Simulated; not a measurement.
# F4Cl3Sn4, a composed functional: a self-consistent calculation at fixed positions

Program: an electronic-structure code (development build), plane waves with its own PAW datasets. The cell is a crystal's, with a point defect. It was generated, and needn't be a real material.

## Input

Lengths are in Å, energies in eV and positions fractional. Keys for the starting density, mixing and convergence are left out.

```yaml
crystal:
  lattice:
    - [6.11597, -0.022304, -0.067075]
    - [-0.015892, 4.285939, 0.070448]
    - [-0.110981, 0.163588, 9.952909]
  atoms:
    - { symbol: F, position: [0.40252, 0.268553, 0.508183] }
    - { symbol: F, position: [0.101758, 0.715341, 0.013866] }
    - { symbol: F, position: [0.871756, 0.251572, 0.97955] }
    - { symbol: F, position: [0.621581, 0.705781, 0.493054] }
    - { symbol: Cl, position: [0.392535, 0.270014, 0.878993] }
    - { symbol: Cl, position: [0.89508, 0.221184, 0.633203] }
    - { symbol: Cl, position: [0.590545, 0.745157, 0.130512] }
    - { symbol: Sn, position: [0.212804, 0.232835, 0.094847] }
    - { symbol: Sn, position: [0.311193, 0.780347, 0.587228] }
    - { symbol: Sn, position: [0.71816, 0.232465, 0.418396] }
    - { symbol: Sn, position: [0.789455, 0.741178, 0.907543] }
kpoints:
  mp_grid: { grid: [3, 4, 2], shift: [0.5, 0.5, 0.5] }
magnetization:
  spin_polarized: false
scf:
  occupations: { method: methfessel_paxton, width: 0.1342 }
  lower_state_search: "off"
hamiltonian:
  pseudopotentials: { kind: paw }
  xc: { exchange: { rpw86: 0.6, slater: 0.4 }, correlation: pbe }
basis:
  ecutwfc: 420
```

## Result

- Free energy: -30311.1205 eV per cell, -2755.5564 eV per atom (its zero depends on the PAW datasets)
- Energy extrapolated to zero smearing: -30311.1144 eV per cell
- Valence electrons: 105
- k-points at the start of the run: 12
- Spin: not polarised

Electrons near each atom are the smooth valence density's integral over a sphere (radii in Å: F 0.96, Cl 1.28, Sn 1.40). The spheres may overlap, only waves up to 11 Å⁻¹ are summed, and the values aren't ionic charges.

| Atom | Electrons |
|---|---|
| F 1 | 6.70 |
| F 2 | 6.69 |
| F 3 | 6.68 |
| F 4 | 6.70 |
| Cl 5 | 6.20 |
| Cl 6 | 6.22 |
| Cl 7 | 6.18 |
| Sn 8 | 12.01 |
| Sn 9 | 12.02 |
| Sn 10 | 12.13 |
| Sn 11 | 12.05 |

Long-wave Fourier components of the smooth valence density, as its integral over the cell times exp(-iG·r), in electrons:

| h k l | d, Å | Re | Im |
|---|---|---|---|
| 0 0 1 | 9.947 | 4.00 | 5.20 |
| 1 0 0 | 6.115 | -6.40 | 5.32 |
| 1 0 -1 | 5.261 | 19.8 | -6.07 |
| 1 0 1 | 5.159 | 20.3 | -0.63 |
| 0 0 2 | 4.973 | 43.6 | -5.50 |
| 0 1 0 | 4.284 | -0.08 | -5.24 |
| 0 1 1 | 3.982 | -11.0 | 3.37 |
| 1 0 -2 | 3.901 | 26.1 | 3.11 |
| 0 1 -1 | 3.889 | 6.59 | 3.30 |
| 1 0 2 | 3.818 | -28.9 | 0.41 |
| 1 -1 0 | 3.520 | 3.40 | 2.51 |
| 1 1 0 | 3.498 | -1.28 | -5.11 |
| 1 -1 -1 | 3.360 | 14.9 | -0.93 |
| 0 0 3 | 3.316 | -6.04 | 3.77 |

This state isn't known to be the ground state.
